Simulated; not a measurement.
# NaZn4As3, r2SCAN: a self-consistent calculation at fixed positions

Program: an electronic-structure code (development build), plane waves with its own PAW datasets. The cell is a known structure type with other elements put in, then strained and with its atoms displaced. It was generated, and needn't be a real material.

## Input

Lengths are in Å, energies in eV and positions fractional. Keys for the starting density, mixing and convergence are left out.

```yaml
crystal:
  lattice:
    - [2.146102, 3.590055, -0.022886]
    - [-2.229008, 3.637921, -0.003006]
    - [-0.024592, -2.448597, 11.291688]
  atoms:
    - { symbol: Na, position: [0.524575, 0.467693, 0.49927] }
    - { symbol: Zn, position: [0.085101, 0.086917, 0.286058] }
    - { symbol: Zn, position: [0.860729, 0.933184, 0.724304] }
    - { symbol: Zn, position: [0.290849, 0.326662, 0.903403] }
    - { symbol: Zn, position: [0.732949, 0.665336, 0.092201] }
    - { symbol: As, position: [0.220912, 0.206536, 0.680279] }
    - { symbol: As, position: [0.82209, 0.743903, 0.323257] }
    - { symbol: As, position: [0.020257, 0.978426, 0.006624] }
kpoints:
  mp_grid: { grid: [5, 5, 2], shift: [0.0, 0.5, 0.0] }
magnetization:
  spin_polarized: false
scf:
  occupations: { method: fermi_dirac }
  lower_state_search: "off"
hamiltonian:
  pseudopotentials: { kind: paw }
  xc: r2scan
basis:
  ecutwfc: 500
```

## Result

- Free energy: -29387.2928 eV per cell, -3673.4116 eV per atom (its zero depends on the PAW datasets)
- Energy extrapolated to zero smearing: -29387.2903 eV per cell
- Valence electrons: 102
- k-points at the start of the run: 26
- Spin: not polarised

Electrons near each atom are the smooth valence density's integral over a sphere (radii in Å: Na 1.40, Zn 1.40, As 1.40). The spheres may overlap, only waves up to 11 Å⁻¹ are summed, and the values aren't ionic charges.

| Atom | Electrons |
|---|---|
| Na 1 | 8.17 |
| Zn 2 | 11.23 |
| Zn 3 | 11.23 |
| Zn 4 | 11.07 |
| Zn 5 | 11.11 |
| As 6 | 14.19 |
| As 7 | 14.19 |
| As 8 | 14.13 |

Long-wave Fourier components of the smooth valence density, as its integral over the cell times exp(-iG·r), in electrons:

| h k l | d, Å | Re | Im |
|---|---|---|---|
| 0 0 1 | 11.283 | 7.96 | -0.10 |
| 0 0 2 | 5.641 | -7.10 | 0.85 |
| 0 0 3 | 3.761 | 33.1 | -3.46 |
| 0 1 0 | 3.758 | 14.5 | -0.69 |
| 0 1 -1 | 3.686 | -14.3 | -0.51 |
| 1 0 0 | 3.679 | 21.9 | 1.31 |
| 1 0 -1 | 3.628 | -8.02 | 3.64 |
| 1 1 -1 | 3.596 | 14.5 | 2.72 |
| 1 1 0 | 3.528 | -9.34 | 1.47 |
| 0 1 1 | 3.457 | 26.5 | 6.31 |
| 1 0 1 | 3.380 | 26.3 | -7.48 |
| 1 1 -2 | 3.332 | 30.0 | -0.45 |
| 0 1 -2 | 3.294 | -16.5 | 3.69 |
| 1 0 -2 | 3.266 | -17.8 | -2.78 |

This state isn't known to be the ground state.
